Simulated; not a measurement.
# Tl2Cl8Ba2, a composed functional: a self-consistent calculation at fixed positions

Program: an electronic-structure code (development build), plane waves with its own PAW datasets. The cell is a known structure type with other elements put in, at an estimated volume. It was generated, and needn't be a real material.

## Input

Lengths are in Å, energies in eV and positions fractional. Keys for the starting density, mixing and convergence are left out.

```yaml
crystal:
  lattice:
    - [0.0, 6.862978, 0.0]
    - [6.862978, 0.0, 0.0]
    - [3.431489, 3.431489, -7.63123]
  atoms:
    - { symbol: Tl, position: [0.375, 0.125, 0.75] }
    - { symbol: Tl, position: [0.625, 0.875, 0.25] }
    - { symbol: Cl, position: [0.7084, 0.3717, 0.5796] }
    - { symbol: Cl, position: [0.8717, 0.712, 0.0796] }
    - { symbol: Cl, position: [0.212, 0.0487, 0.5796] }
    - { symbol: Cl, position: [0.5487, 0.2084, 0.0796] }
    - { symbol: Cl, position: [0.2916, 0.6283, 0.4204] }
    - { symbol: Cl, position: [0.1283, 0.288, 0.9204] }
    - { symbol: Cl, position: [0.788, 0.9513, 0.4204] }
    - { symbol: Cl, position: [0.4513, 0.7916, 0.9204] }
    - { symbol: Ba, position: [0.875, 0.625, 0.75] }
    - { symbol: Ba, position: [0.125, 0.375, 0.25] }
kpoints:
  mp_grid: { grid: [3, 3, 3], shift: [0.0, 0.0, 0.5] }
magnetization:
  spin_polarized: false
scf:
  occupations: { method: fermi_dirac }
  lower_state_search: "off"
hamiltonian:
  pseudopotentials: { kind: paw }
  xc: { exchange: r2scan, correlation: pbe }
basis:
  ecutwfc: 500
```

## Result

- Free energy: -43530.5135 eV per cell, -3627.5428 eV per atom (its zero depends on the PAW datasets)
- Energy extrapolated to zero smearing: -43530.4181 eV per cell
- Valence electrons: 102
- k-points at the start of the run: 6
- Spin: not polarised

Electrons near each atom are the smooth valence density's integral over a sphere (radii in Å: Tl 1.40, Cl 1.28, Ba 1.40). The spheres may overlap, only waves up to 11 Å⁻¹ are summed, and the values aren't ionic charges.

| Atom | Electrons |
|---|---|
| Tl 1 | 11.47 |
| Tl 2 | 11.47 |
| Cl 3 | 6.31 |
| Cl 4 | 6.31 |
| Cl 5 | 6.31 |
| Cl 6 | 6.31 |
| Cl 7 | 6.31 |
| Cl 8 | 6.31 |
| Cl 9 | 6.31 |
| Cl 10 | 6.31 |
| Ba 11 | 7.29 |
| Ba 12 | 7.29 |

Long-wave Fourier components of the smooth valence density, as its integral over the cell times exp(-iG·r), in electrons:

| h k l | d, Å | Re | Im |
|---|---|---|---|
| 0 1 0 | 6.259 | 8.49 | 0.00 |
| 0 1 1 | 6.259 | 8.49 | 0.00 |
| 1 0 0 | 6.259 | -8.49 | 0.00 |
| 1 0 1 | 6.259 | 8.49 | 0.00 |
| 1 1 0 | 4.095 | -28.4 | 0.00 |
| 1 1 2 | 4.095 | 28.4 | 0.00 |
| 1 -1 1 | 4.095 | 28.4 | 0.00 |
| 1 -1 -1 | 4.095 | -28.4 | 0.00 |
| 0 1 2 | 4.087 | -12.1 | 0.00 |
| 0 1 -1 | 4.087 | -12.1 | 0.00 |
| 1 0 2 | 4.087 | 12.1 | 0.00 |
| 1 0 -1 | 4.087 | -12.1 | 0.00 |
| 0 0 2 | 3.816 | -6.57 | 0.00 |
| 0 2 1 | 3.432 | -0.03 | 0.00 |

This state isn't known to be the ground state.
